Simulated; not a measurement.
# Bi4O6, PBE: a self-consistent calculation at fixed positions

Program: an electronic-structure code (development build), plane waves with its own PAW datasets. The cell matches entry 1010311 of the Crystallography Open Database, at 1.008 times its volume per atom.

## Input

Lengths are in Å, energies in eV and positions fractional. Keys for the starting density, mixing and convergence are left out.

```yaml
crystal:
  lattice:
    - [5.538732, 0.0, 0.0]
    - [0.0, 5.538732, 0.0]
    - [0.0, 0.0, 5.538732]
  atoms:
    - { symbol: Bi, position: [0.75, 0.75, 0.75] }
    - { symbol: Bi, position: [0.75, 0.25, 0.25] }
    - { symbol: Bi, position: [0.25, 0.25, 0.75] }
    - { symbol: Bi, position: [0.25, 0.75, 0.25] }
    - { symbol: O, position: [0.0, 0.5, 0.5] }
    - { symbol: O, position: [0.0, 0.5, 0.0] }
    - { symbol: O, position: [0.5, 0.0, 0.5] }
    - { symbol: O, position: [0.0, 0.0, 0.5] }
    - { symbol: O, position: [0.5, 0.0, 0.0] }
    - { symbol: O, position: [0.5, 0.5, 0.0] }
kpoints:
  mp_grid: { grid: [3, 3, 3], shift: [0.5, 0.5, 0.5] }
magnetization:
  spin_polarized: false
scf:
  occupations: { method: fermi_dirac, width: 0.0792 }
  lower_state_search: "off"
hamiltonian:
  pseudopotentials: { kind: paw }
  xc: pbe
basis:
  ecutwfc: 420
```

## Result

- Free energy: -52984.3646 eV per cell, -5298.4365 eV per atom (its zero depends on the PAW datasets)
- Energy extrapolated to zero smearing: -52984.3328 eV per cell
- Valence electrons: 96
- k-points at the start of the run: 4
- Spin: not polarised

Electrons near each atom are the smooth valence density's integral over a sphere (radii in Å: Bi 1.40, O 0.95). The spheres may overlap, only waves up to 11 Å⁻¹ are summed, and the values aren't ionic charges.

| Atom | Electrons |
|---|---|
| Bi 1 | 12.60 |
| Bi 2 | 12.60 |
| Bi 3 | 12.60 |
| Bi 4 | 12.60 |
| O 5 | 5.59 |
| O 6 | 5.59 |
| O 7 | 5.59 |
| O 8 | 5.59 |
| O 9 | 5.59 |
| O 10 | 5.59 |

Long-wave Fourier components of the smooth valence density, as the integral over the cell of the density times exp(-iG·r), in electrons:

| h k l | d, Å | Re | Im |
|---|---|---|---|
| 0 1 1 | 3.917 | -10.5 | 0.00 |
| 0 1 -1 | 3.917 | -10.5 | 0.00 |
| 1 0 1 | 3.917 | -10.5 | 0.00 |
| 1 0 -1 | 3.917 | -10.5 | 0.00 |
| 1 1 0 | 3.917 | -10.5 | 0.00 |
| 1 -1 0 | 3.917 | -10.5 | 0.00 |
| 1 1 1 | 3.198 | 0.00 | -33.5 |
| 1 1 -1 | 3.198 | 0.00 | 33.5 |
| 1 -1 1 | 3.198 | 0.00 | 33.5 |
| 1 -1 -1 | 3.198 | 0.00 | -33.5 |
| 0 0 2 | 2.769 | -3.18 | 0.00 |
| 0 2 0 | 2.769 | -3.18 | 0.00 |
| 2 0 0 | 2.769 | -3.18 | 0.00 |
| 1 2 1 | 2.261 | -6.97 | 0.00 |

This state isn't known to be the ground state.
